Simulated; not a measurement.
# Ir2V2, PBE: a self-consistent calculation at fixed positions

Program: an electronic-structure code (development build), plane waves with its own PAW datasets. The cell matches entry 2310908 of the Crystallography Open Database, at 1.049 times its volume per atom.

## Input

Lengths are in Å, energies in eV and positions fractional. Keys for the starting density, mixing and convergence are left out.

```yaml
crystal:
  lattice:
    - [3.949509, 0.0, 0.0]
    - [0.0, 3.949509, 0.0]
    - [0.0, 0.0, 3.709714]
  atoms:
    - { symbol: Ir, position: [0.0, 0.0, 0.0] }
    - { symbol: V, position: [0.0, 0.5, 0.5] }
    - { symbol: V, position: [0.5, 0.0, 0.5] }
    - { symbol: Ir, position: [0.5, 0.5, 0.0] }
kpoints:
  mp_grid: { grid: [5, 5, 5], shift: [0.5, 0.5, 0.0] }
magnetization:
  spin_polarized: false
scf:
  occupations: { method: gaussian, width: 0.0215 }
  lower_state_search: "off"
hamiltonian:
  pseudopotentials: { kind: paw }
  xc: pbe
basis:
  ecutwfc: 420
```

## Result

- Free energy: -29697.3809 eV per cell, -7424.3452 eV per atom (its zero depends on the PAW datasets)
- Energy extrapolated to zero smearing: -29697.3801 eV per cell
- Valence electrons: 60
- k-points at the start of the run: 18
- Spin: not polarised

Electrons near each atom are the smooth valence density's integral over a sphere (radii in Å: Ir 1.40, V 1.40). The spheres may overlap, only waves up to 11 Å⁻¹ are summed, and the values aren't ionic charges.

| Atom | Electrons |
|---|---|
| Ir 1 | 16.10 |
| V 2 | 12.37 |
| V 3 | 12.37 |
| Ir 4 | 16.10 |

Long-wave Fourier components of the smooth valence density, as its integral over the cell times exp(-iG·r), in electrons:

| h k l | d, Å | Re | Im |
|---|---|---|---|
| 0 0 1 | 3.710 | 4.59 | 0.00 |
| 1 1 0 | 2.793 | 2.71 | 0.00 |
| 1 -1 0 | 2.793 | 2.71 | 0.00 |
| 1 1 1 | 2.231 | 26.3 | 0.00 |
| 1 1 -1 | 2.231 | 26.3 | 0.00 |
| 1 -1 1 | 2.231 | 26.3 | 0.00 |
| 1 -1 -1 | 2.231 | 26.3 | 0.00 |
| 0 2 0 | 1.975 | 22.1 | 0.00 |
| 2 0 0 | 1.975 | 22.1 | 0.00 |
| 0 0 2 | 1.855 | 20.0 | 0.00 |
| 0 2 1 | 1.743 | -0.92 | 0.00 |
| 0 2 -1 | 1.743 | -0.92 | 0.00 |
| 2 0 1 | 1.743 | -0.92 | 0.00 |
| 2 0 -1 | 1.743 | -0.92 | 0.00 |

This state isn't known to be the ground state.
